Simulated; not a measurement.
# CaTiO3, HSE06: a self-consistent calculation at fixed positions

Program: an electronic-structure code (development build), plane waves with its own PAW datasets. The cell matches entry 1011211 of the Crystallography Open Database, at 1.095 times its volume per atom.

## Input

Lengths are in Å, energies in eV and positions fractional. Keys for the starting density, mixing and convergence are left out.

```yaml
crystal:
  lattice:
    - [3.910939, 0.0, 0.0]
    - [0.0, 3.910939, 0.0]
    - [0.0, 0.0, 3.910939]
  atoms:
    - { symbol: Ca, position: [0.0, 0.0, 0.0], spin: 0.0 }
    - { symbol: Ti, position: [0.5, 0.5, 0.5], spin: 1.0 }
    - { symbol: O, position: [0.0, 0.5, 0.5], spin: 0.0 }
    - { symbol: O, position: [0.5, 0.0, 0.5], spin: 0.0 }
    - { symbol: O, position: [0.5, 0.5, 0.0], spin: 0.0 }
kpoints:
  mp_grid: { grid: [3, 3, 3], shift: [0, 0, 0] }
magnetization:
  spin_polarized: true
scf:
  occupations: { method: fermi_dirac }
hamiltonian:
  pseudopotentials: { kind: paw }
  xc: hse06
basis:
  ecutwfc: 420
```

## Result

The hybrid ran on the mesh above. Its free energy and density were then corrected to a 5×5×5 mesh, by adding the change that a PBE run showed between the two meshes.

- Free energy: -6026.6852 eV per cell, -1205.3370 eV per atom (its zero depends on the PAW datasets)
- Valence electrons: 40
- k-points at the start of the run: 4
- Spin: collinear, with every site's spin moment under 0.01 μB

Electrons near each atom are the smooth valence density's integral over a sphere (radii in Å: Ca 1.40, Ti 1.40, O 0.95). The spheres may overlap, only waves up to 11 Å⁻¹ are summed, and the values aren't ionic charges.

| Atom | Electrons |
|---|---|
| Ca 1 | 8.28 |
| Ti 2 | 11.94 |
| O 3 | 5.76 |
| O 4 | 5.76 |
| O 5 | 5.76 |

Long-wave Fourier components of the smooth valence density, as its integral over the cell times exp(-iG·r), in electrons:

| h k l | d, Å | Re | Im |
|---|---|---|---|
| 0 0 1 | 3.911 | -6.91 | 0.00 |
| 0 1 0 | 3.911 | -6.91 | 0.00 |
| 1 0 0 | 3.911 | -6.91 | 0.00 |
| 0 1 1 | 2.765 | 7.50 | 0.00 |
| 0 1 -1 | 2.765 | 7.50 | 0.00 |
| 1 0 1 | 2.765 | 7.50 | 0.00 |
| 1 0 -1 | 2.765 | 7.50 | 0.00 |
| 1 1 0 | 2.765 | 7.50 | 0.00 |
| 1 -1 0 | 2.765 | 7.50 | 0.00 |
| 1 1 1 | 2.258 | 9.44 | 0.00 |
| 1 1 -1 | 2.258 | 9.44 | 0.00 |
| 1 -1 1 | 2.258 | 9.44 | 0.00 |
| 1 -1 -1 | 2.258 | 9.44 | 0.00 |
| 0 0 2 | 1.956 | 16.9 | 0.00 |

This state isn't known to be the ground state. A hybrid can settle in a wrong state on a partly filled d or f shell, so these values are doubtful.
